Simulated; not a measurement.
# SnMn3N, a composed functional: a self-consistent calculation at fixed positions

Program: an electronic-structure code (development build), plane waves with its own PAW datasets. The cell is strained, with displaced atoms. It was generated, and needn't be a real material.

## Input

Lengths are in Å, energies in eV and positions fractional. Keys for the starting density, mixing and convergence are left out.

```yaml
crystal:
  lattice:
    - [3.872802, -0.063659, 0.097304]
    - [-0.063659, 3.974124, 0.026407]
    - [0.097304, 0.026407, 3.947664]
  atoms:
    - { symbol: Sn, position: [0.967648, 0.034731, 0.029698] }
    - { symbol: Mn, position: [0.956578, 0.515102, 0.464267], spin: 4.5 }
    - { symbol: Mn, position: [0.480742, 0.019199, 0.496303], spin: 4.5 }
    - { symbol: Mn, position: [0.469809, 0.488719, 0.00689], spin: 4.5 }
    - { symbol: "N", position: [0.470326, 0.50346, 0.507766] }
kpoints:
  mp_grid: { grid: [5, 5, 5], shift: [0, 0, 0] }
magnetization:
  spin_polarized: true
scf:
  occupations: { method: fermi_dirac }
hamiltonian:
  pseudopotentials: { kind: paw }
  xc:
    exchange: pbe
    correlation: pbe
    exx: [{ coeff: 0.395, omega: 0.446 }, { coeff: 0.117 }]
basis:
  ecutwfc: 420
```

## Result

- Free energy: -18107.6853 eV per cell, -3621.5371 eV per atom (its zero depends on the PAW datasets)
- Energy extrapolated to zero smearing: -18107.6740 eV per cell
- Valence electrons: 64
- k-points at the start of the run: 63
- Spin: collinear
- Total spin moment of the cell: about 3.8 μB

Electrons near each atom are the smooth valence density's integral over a sphere (radii in Å: Sn 1.40, Mn 1.40, N 1.02). The spheres may overlap, only waves up to 11 Å⁻¹ are summed, and the values aren't ionic charges. The spin moments are the program's own, from other spheres that don't overlap.

| Atom | Electrons | Spin moment, μB |
|---|---|---|
| Sn 1 | 12.78 | -0.03 |
| Mn 2 | 15.07 | 3.34 |
| Mn 3 | 14.95 | -3.43 |
| Mn 4 | 14.95 | 3.48 |
| N 5 | 5.27 | -0.03 |

Long-wave Fourier components of the smooth valence density, as its integral over the cell times exp(-iG·r), in electrons:

| h k l | d, Å | Re | Im |
|---|---|---|---|
| 0 1 0 | 3.972 | -6.10 | -3.28 |
| 0 0 1 | 3.944 | -5.79 | -5.14 |
| 1 0 0 | 3.868 | -6.17 | 0.80 |
| 1 0 1 | 2.833 | 2.24 | -4.26 |
| 0 1 1 | 2.819 | 0.34 | -1.28 |
| 1 -1 0 | 2.818 | 1.15 | -0.96 |
| 0 1 -1 | 2.779 | 0.62 | -2.99 |
| 1 1 0 | 2.727 | 0.67 | 1.21 |
| 1 0 -1 | 2.695 | 0.41 | 1.78 |
| 1 -1 1 | 2.322 | 27.6 | 8.79 |
| 1 1 1 | 2.292 | 28.2 | 3.88 |
| 1 -1 -1 | 2.265 | 27.5 | 7.21 |
| 1 1 -1 | 2.197 | 27.6 | 2.36 |
| 0 2 0 | 1.986 | 28.8 | -4.41 |

This state isn't known to be the ground state.
